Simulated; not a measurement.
# Si8Ir6Sc2, r2SCAN: a self-consistent calculation at fixed positions

Program: an electronic-structure code (development build), plane waves with its own PAW datasets. The cell is a known structure type with other elements put in, at an estimated volume. It was generated, and needn't be a real material.

## Input

Lengths are in Å, energies in eV and positions fractional. Keys for the starting density, mixing and convergence are left out.

```yaml
crystal:
  lattice:
    - [3.299229, 0.0, 0.0]
    - [1.649615, -6.59611, 0.0]
    - [0.0, 0.0, -10.980284]
  atoms:
    - { symbol: Si, position: [0.646, 0.708, 0.75] }
    - { symbol: Si, position: [0.354, 0.292, 0.25] }
    - { symbol: Ir, position: [0.2014, 0.5972, 0.3918] }
    - { symbol: Ir, position: [0.7986, 0.4028, 0.8918] }
    - { symbol: Ir, position: [0.7986, 0.4028, 0.6082] }
    - { symbol: Ir, position: [0.2014, 0.5972, 0.1082] }
    - { symbol: Si, position: [0.368, 0.264, 0.75] }
    - { symbol: Si, position: [0.632, 0.736, 0.25] }
    - { symbol: Sc, position: [0.5, 0.0, 0.0] }
    - { symbol: Sc, position: [0.5, 0.0, 0.5] }
    - { symbol: Si, position: [0.153, 0.694, 0.892] }
    - { symbol: Si, position: [0.847, 0.306, 0.392] }
    - { symbol: Si, position: [0.847, 0.306, 0.108] }
    - { symbol: Si, position: [0.153, 0.694, 0.608] }
    - { symbol: Ir, position: [0.0106, 0.9788, 0.75] }
    - { symbol: Ir, position: [0.9894, 0.0212, 0.25] }
kpoints:
  mp_grid: { grid: [6, 3, 2], shift: [0.5, 0.0, 0.5] }
magnetization:
  spin_polarized: false
scf:
  occupations: { method: fermi_dirac }
  lower_state_search: "off"
hamiltonian:
  pseudopotentials: { kind: paw }
  xc: r2scan
basis:
  ecutwfc: 500
```

## Result

- Free energy: -81091.4787 eV per cell, -5068.2174 eV per atom (its zero depends on the PAW datasets)
- Energy extrapolated to zero smearing: -81091.3187 eV per cell
- Valence electrons: 156
- k-points at the start of the run: 9
- Spin: not polarised

Electrons near each atom are the smooth valence density's integral over a sphere (radii in Å: Si 1.40, Ir 1.40, Sc 1.40). The spheres may overlap, only waves up to 11 Å⁻¹ are summed, and the values aren't ionic charges.

| Atom | Electrons |
|---|---|
| Si 1 | 4.46 |
| Si 2 | 4.46 |
| Ir 3 | 16.23 |
| Ir 4 | 16.23 |
| Ir 5 | 16.23 |
| Ir 6 | 16.23 |
| Si 7 | 3.94 |
| Si 8 | 3.94 |
| Sc 9 | 9.44 |
| Sc 10 | 9.44 |
| Si 11 | 4.10 |
| Si 12 | 4.10 |
| Si 13 | 4.10 |
| Si 14 | 4.10 |
| Ir 15 | 16.33 |
| Ir 16 | 16.33 |

Long-wave Fourier components of the smooth valence density, as its integral over the cell times exp(-iG·r), in electrons:

| h k l | d, Å | Re | Im |
|---|---|---|---|
| 0 1 0 | 6.596 | -6.88 | 0.00 |
| 0 1 1 | 5.654 | 10.7 | 0.00 |
| 0 1 -1 | 5.654 | -10.7 | 0.00 |
| 0 0 2 | 5.490 | -7.32 | 0.00 |
| 0 1 2 | 4.220 | -17.6 | 0.00 |
| 0 1 -2 | 4.220 | -17.6 | 0.00 |
| 0 2 0 | 3.298 | 40.2 | 0.00 |
| 1 0 0 | 3.201 | 20.5 | 0.00 |
| 1 1 0 | 3.201 | 20.5 | 0.00 |
| 0 1 3 | 3.200 | 20.3 | 0.00 |
| 0 1 -3 | 3.200 | -20.3 | 0.00 |
| 0 2 1 | 3.159 | -27.6 | 0.00 |
| 0 2 -1 | 3.159 | 27.6 | 0.00 |
| 1 0 1 | 3.073 | -21.0 | 0.00 |

This state isn't known to be the ground state.
